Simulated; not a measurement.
# Cl2F8Cu4As2, PBE: a self-consistent calculation at fixed positions

Program: an electronic-structure code (development build), plane waves with its own PAW datasets. The cell is a known structure type with other elements put in, then strained and with its atoms displaced. It was generated, and needn't be a real material.

## Input

Lengths are in Å, energies in eV and positions fractional. Keys for the starting density, mixing and convergence are left out.

```yaml
crystal:
  lattice:
    - [7.129777, 0.083842, 0.030937]
    - [0.08033, 6.912094, 0.01698]
    - [-0.077711, 0.011525, 5.094337]
  atoms:
    - { symbol: Cl, position: [0.257783, 0.245229, 0.844042] }
    - { symbol: Cl, position: [0.7641, 0.746993, 0.176824] }
    - { symbol: F, position: [0.203727, 0.527265, 0.31578] }
    - { symbol: F, position: [0.789256, 0.041684, 0.681195] }
    - { symbol: F, position: [0.811716, 0.478238, 0.717836] }
    - { symbol: F, position: [0.207086, 0.941936, 0.315912] }
    - { symbol: Cu, position: [0.007848, 0.006865, 0.046882] }
    - { symbol: Cu, position: [0.999012, 0.508773, 0.033786] }
    - { symbol: F, position: [0.460109, 0.775522, 0.663184] }
    - { symbol: F, position: [0.569323, 0.24482, 0.361391] }
    - { symbol: F, position: [0.043093, 0.758626, 0.786475] }
    - { symbol: F, position: [0.939465, 0.259748, 0.238408] }
    - { symbol: Cu, position: [0.271495, 0.237453, 0.316646] }
    - { symbol: Cu, position: [0.727567, 0.729252, 0.653913] }
    - { symbol: As, position: [0.221832, 0.740782, 0.534097] }
    - { symbol: As, position: [0.737232, 0.248294, 0.494215] }
kpoints:
  mp_grid: { grid: [3, 3, 4], shift: [0.5, 0.0, 0.5] }
magnetization:
  spin_polarized: false
scf:
  occupations: { method: fermi_dirac }
  lower_state_search: "off"
hamiltonian:
  pseudopotentials: { kind: paw }
  xc: pbe
basis:
  ecutwfc: 420
```

## Result

- Free energy: -44827.0815 eV per cell, -2801.6926 eV per atom (its zero depends on the PAW datasets)
- Energy extrapolated to zero smearing: -44827.0772 eV per cell
- Valence electrons: 176
- k-points at the start of the run: 18
- Spin: not polarised

Electrons near each atom are the smooth valence density's integral over a sphere (radii in Å: Cl 1.28, F 0.96, Cu 1.40, As 1.40). The spheres may overlap, only waves up to 11 Å⁻¹ are summed, and the values aren't ionic charges.

| Atom | Electrons |
|---|---|
| Cl 1 | 6.21 |
| Cl 2 | 6.25 |
| F 3 | 6.77 |
| F 4 | 6.77 |
| F 5 | 6.77 |
| F 6 | 6.80 |
| Cu 7 | 18.40 |
| Cu 8 | 18.53 |
| F 9 | 6.75 |
| F 10 | 7.38 |
| F 11 | 6.77 |
| F 12 | 6.74 |
| Cu 13 | 18.42 |
| Cu 14 | 18.84 |
| As 15 | 15.13 |
| As 16 | 17.40 |

Long-wave Fourier components of the smooth valence density, as its integral over the cell times exp(-iG·r), in electrons:

| h k l | d, Å | Re | Im |
|---|---|---|---|
| 1 0 0 | 7.128 | 40.6 | 1.12 |
| 0 1 0 | 6.911 | -0.85 | 1.01 |
| 0 0 1 | 5.095 | -17.2 | -7.26 |
| 1 1 0 | 5.021 | -8.54 | 0.00 |
| 1 -1 0 | 4.904 | 3.71 | -7.84 |
| 1 0 -1 | 4.167 | 70.2 | 4.24 |
| 1 0 1 | 4.123 | 6.91 | -12.8 |
| 0 1 1 | 4.110 | -39.8 | -4.49 |
| 0 1 -1 | 4.091 | 38.3 | 1.67 |
| 1 1 -1 | 3.584 | -18.0 | -2.96 |
| 1 1 1 | 3.568 | -10.3 | -2.64 |
| 2 0 0 | 3.564 | -29.5 | -5.57 |
| 1 -1 -1 | 3.553 | 16.5 | 3.65 |
| 1 -1 1 | 3.514 | 12.7 | -3.15 |

This state isn't known to be the ground state.
